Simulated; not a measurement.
# ONIH2, r2SCAN: a self-consistent calculation at fixed positions

Program: an electronic-structure code (development build), plane waves with its own PAW datasets. The system is an isolated atom, molecule or cluster in a periodic box.

## Input

Lengths are in Å, energies in eV and positions fractional. Keys for the starting density, mixing and convergence are left out.

```yaml
crystal:
  lattice:
    - [12.271336, 0.0, 0.0]
    - [0.0, 12.463154, 0.0]
    - [0.0, 0.0, 11.560534]
  atoms:
    - { symbol: O, position: [0.536161562, 0.466280536, 0.428130319] }
    - { symbol: "N", position: [0.567811432, 0.560304387, 0.4815827] }
    - { symbol: I, position: [0.403331384, 0.397123785, 0.510271416] }
    - { symbol: H, position: [0.520474331, 0.602876215, 0.499828696] }
    - { symbol: H, position: [0.596668616, 0.521155455, 0.571869681] }
kpoints:
  mp_grid: { grid: [1, 1, 1], shift: [0.0, 0.0, 0.0] }
magnetization:
  spin_polarized: false
scf:
  occupations: { method: fixed }
  lower_state_search: "off"
hamiltonian:
  pseudopotentials: { kind: paw }
  xc: r2scan
basis:
  ecutwfc: 500
```

## Result

- Free energy: -8507.9387 eV per cell, -1701.5877 eV per atom (its zero depends on the PAW datasets)
- Valence electrons: 30
- k-points at the start of the run: 1
- Spin: not polarised

Electrons near each atom are the smooth valence density's integral over a sphere (radii in Å: O 0.95, N 1.02, I 1.40, H 0.66). The spheres may overlap, only waves up to 11 Å⁻¹ are summed, and the values aren't ionic charges.

| Atom | Electrons |
|---|---|
| O 1 | 5.75 |
| N 2 | 5.58 |
| I 3 | 15.06 |
| H 4 | 1.45 |
| H 5 | 0.71 |

Long-wave Fourier components of the smooth valence density, as its integral over the cell times exp(-iG·r), in electrons:

| h k l | d, Å | Re | Im |
|---|---|---|---|
| 0 1 0 | 12.463 | -25.1 | -8.65 |
| 1 0 0 | 12.271 | -25.3 | -5.29 |
| 0 0 1 | 11.560 | -28.2 | -1.82 |
| 1 1 0 | 8.744 | 15.3 | 10.3 |
| 1 -1 0 | 8.744 | 27.4 | -3.37 |
| 0 1 1 | 8.476 | 23.7 | 10.0 |
| 0 1 -1 | 8.476 | 23.3 | 6.28 |
| 1 0 1 | 8.415 | 24.9 | 7.06 |
| 1 0 -1 | 8.415 | 22.5 | 3.33 |
| 1 1 1 | 6.974 | -15.3 | -12.1 |
| 1 1 -1 | 6.974 | -13.0 | -7.63 |
| 1 -1 1 | 6.974 | -26.7 | 1.43 |
| 1 -1 -1 | 6.974 | -24.9 | 4.55 |
| 0 2 0 | 6.232 | 13.5 | 12.3 |

This state isn't known to be the ground state.
